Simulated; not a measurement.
# F6OsK2, PBE +U: a self-consistent calculation at fixed positions

Program: an electronic-structure code (development build), plane waves with its own PAW datasets. The cell is a known structure type with other elements put in, at an estimated volume. It was generated, and needn't be a real material.

## Input

Lengths are in Å, energies in eV and positions fractional. Keys for the starting density, mixing and convergence are left out.

```yaml
crystal:
  lattice:
    - [2.97091233, 5.14576804, 0.0]
    - [-2.97091233, 5.14576804, 0.0]
    - [0.0, 0.0, 4.66027552]
  atoms:
    - { symbol: F, position: [0.1617, 0.6766, 0.7724], spin: 0.0 }
    - { symbol: F, position: [0.1617, 0.1617, 0.7724], spin: 0.0 }
    - { symbol: F, position: [0.6766, 0.1617, 0.7724], spin: 0.0 }
    - { symbol: F, position: [0.8383, 0.3234, 0.2276], spin: 0.0 }
    - { symbol: F, position: [0.3234, 0.8383, 0.2276], spin: 0.0 }
    - { symbol: F, position: [0.8383, 0.8383, 0.2276], spin: 0.0 }
    - { symbol: Os, position: [0.0, 0.0, 0.0], spin: 2.0 }
    - { symbol: K, position: [0.3333, 0.3334, 0.3007], spin: 0.0 }
    - { symbol: K, position: [0.6667, 0.6666, 0.6993], spin: 0.0 }
kpoints:
  mp_grid: { grid: [4, 4, 4], shift: [0.0, 0.0, 0.0] }
magnetization:
  spin_polarized: true
  magnetic_field: -17.26
scf:
  occupations: { method: fermi_dirac }
  lower_state_search: full
hamiltonian:
  pseudopotentials: { kind: paw }
  xc: pbe
  hubbard:
    projectors: all-electron-ortho-atomic
    sites: [{ species: Os, l: d, u_eff: 1.15 }]
basis:
  ecutwfc: 420
```

## Result

- Free energy: -19313.2340 eV per cell, -2145.9149 eV per atom (its zero depends on the PAW datasets)
- Energy extrapolated to zero smearing: -19313.2200 eV per cell
- Valence electrons: 76
- k-points at the start of the run: 36 (the crystal's symmetry wasn't imposed)
- Spin: collinear
- Total spin moment of the cell: about -2.0 μB

Electrons near each atom are the smooth valence density's integral over a sphere (radii in Å: F 0.96, Os 1.40, K 1.40). The spheres may overlap, only waves up to 11 Å⁻¹ are summed, and the values aren't ionic charges. The spin moments are the program's own, from other spheres that don't overlap.

| Atom | Electrons | Spin moment, μB |
|---|---|---|
| F 1 | 6.71 | -0.06 |
| F 2 | 6.71 | -0.06 |
| F 3 | 6.71 | -0.06 |
| F 4 | 6.71 | -0.06 |
| F 5 | 6.71 | -0.06 |
| F 6 | 6.71 | -0.06 |
| Os 7 | 15.15 | -1.03 |
| K 8 | 7.80 | 0.00 |
| K 9 | 7.80 | 0.00 |

Eigenvalues of the Hubbard occupation matrices (spin up; spin down):

- Os 7 5d: 0.24 0.24 0.33 0.33 0.97; 0.35 0.35 0.99 0.99 0.99

Long-wave Fourier components of the smooth valence density, as the integral over the cell of the density times exp(-iG·r), in electrons:

| h k l | d, Å | Re | Im |
|---|---|---|---|
| 0 1 0 | 5.146 | 13.5 | 0.00 |
| 1 0 0 | 5.146 | 13.5 | 0.00 |
| 1 1 0 | 5.146 | 13.5 | 0.00 |
| 0 0 1 | 4.660 | 13.2 | 0.00 |
| 0 1 1 | 3.454 | 12.7 | 0.00 |
| 0 1 -1 | 3.454 | 12.6 | 0.00 |
| 1 0 1 | 3.454 | 12.7 | 0.00 |
| 1 0 -1 | 3.454 | 12.7 | 0.00 |
| 1 1 1 | 3.454 | 12.7 | 0.00 |
| 1 1 -1 | 3.454 | 12.7 | 0.00 |
| 1 -1 0 | 2.971 | 8.05 | 0.00 |
| 1 2 0 | 2.971 | 8.05 | 0.00 |
| 2 1 0 | 2.971 | 8.05 | 0.00 |
| 0 2 0 | 2.573 | -11.6 | 0.00 |

This state isn't known to be the ground state.
